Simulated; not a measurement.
# Ba2CaMoO6, PBE: a self-consistent calculation at fixed positions

Program: an electronic-structure code (development build), plane waves with its own PAW datasets. The cell is strained, with displaced atoms. It was generated, and needn't be a real material.

## Input

Lengths are in Å, energies in eV and positions fractional. Keys for the starting density, mixing and convergence are left out.

```yaml
crystal:
  lattice:
    - [-0.010923, 4.166669, 4.16432]
    - [4.132871, -0.001854, 4.155251]
    - [4.13258, 4.157309, -0.001563]
  atoms:
    - { symbol: Ba, position: [0.227439, 0.268001, 0.244829] }
    - { symbol: Ba, position: [0.745275, 0.77694, 0.712906] }
    - { symbol: Ca, position: [0.013597, 0.978571, 0.003163] }
    - { symbol: Mo, position: [0.512254, 0.504475, 0.468093] }
    - { symbol: O, position: [0.727225, 0.259902, 0.274603] }
    - { symbol: O, position: [0.291265, 0.7175, 0.267259] }
    - { symbol: O, position: [0.261489, 0.729298, 0.731563] }
    - { symbol: O, position: [0.729013, 0.285106, 0.745318] }
    - { symbol: O, position: [0.251392, 0.285528, 0.725865] }
    - { symbol: O, position: [0.721037, 0.741526, 0.297326] }
kpoints:
  mp_grid: { grid: [4, 4, 4], shift: [0.5, 0.5, 0.5] }
magnetization:
  spin_polarized: false
scf:
  occupations: { method: fermi_dirac }
  lower_state_search: "off"
hamiltonian:
  pseudopotentials: { kind: paw }
  xc: pbe
basis:
  ecutwfc: 420
```

## Result

- Free energy: -22087.6373 eV per cell, -2208.7637 eV per atom (its zero depends on the PAW datasets)
- Energy extrapolated to zero smearing: -22087.6373 eV per cell
- Valence electrons: 80
- k-points at the start of the run: 32
- Spin: not polarised

Electrons near each atom are the smooth valence density's integral over a sphere (radii in Å: Ba 1.40, Ca 1.40, Mo 1.40, O 0.95). The spheres may overlap, only waves up to 11 Å⁻¹ are summed, and the values aren't ionic charges.

| Atom | Electrons |
|---|---|
| Ba 1 | 7.37 |
| Ba 2 | 7.39 |
| Ca 3 | 8.93 |
| Mo 4 | 14.01 |
| O 5 | 5.77 |
| O 6 | 5.83 |
| O 7 | 5.70 |
| O 8 | 5.65 |
| O 9 | 5.68 |
| O 10 | 5.75 |

Long-wave Fourier components of the smooth valence density, as its integral over the cell times exp(-iG·r), in electrons:

| h k l | d, Å | Re | Im |
|---|---|---|---|
| 1 0 0 | 4.808 | -6.49 | 0.20 |
| 0 1 0 | 4.794 | -7.44 | 1.31 |
| 0 0 1 | 4.793 | -8.55 | -1.87 |
| 1 1 1 | 4.791 | -4.61 | -0.60 |
| 1 0 1 | 4.163 | 17.0 | -0.55 |
| 1 1 0 | 4.161 | 16.7 | -0.10 |
| 0 1 1 | 4.138 | 16.3 | 0.25 |
| 2 1 1 | 2.945 | 10.9 | 3.06 |
| 0 1 -1 | 2.940 | 10.9 | -2.27 |
| 1 -1 0 | 2.939 | 11.0 | 1.88 |
| 1 0 -1 | 2.938 | 10.9 | -4.75 |
| 1 1 2 | 2.931 | 10.2 | 3.38 |
| 1 2 1 | 2.930 | 10.7 | 0.58 |
| 2 0 1 | 2.513 | 1.71 | -1.86 |

This state isn't known to be the ground state.
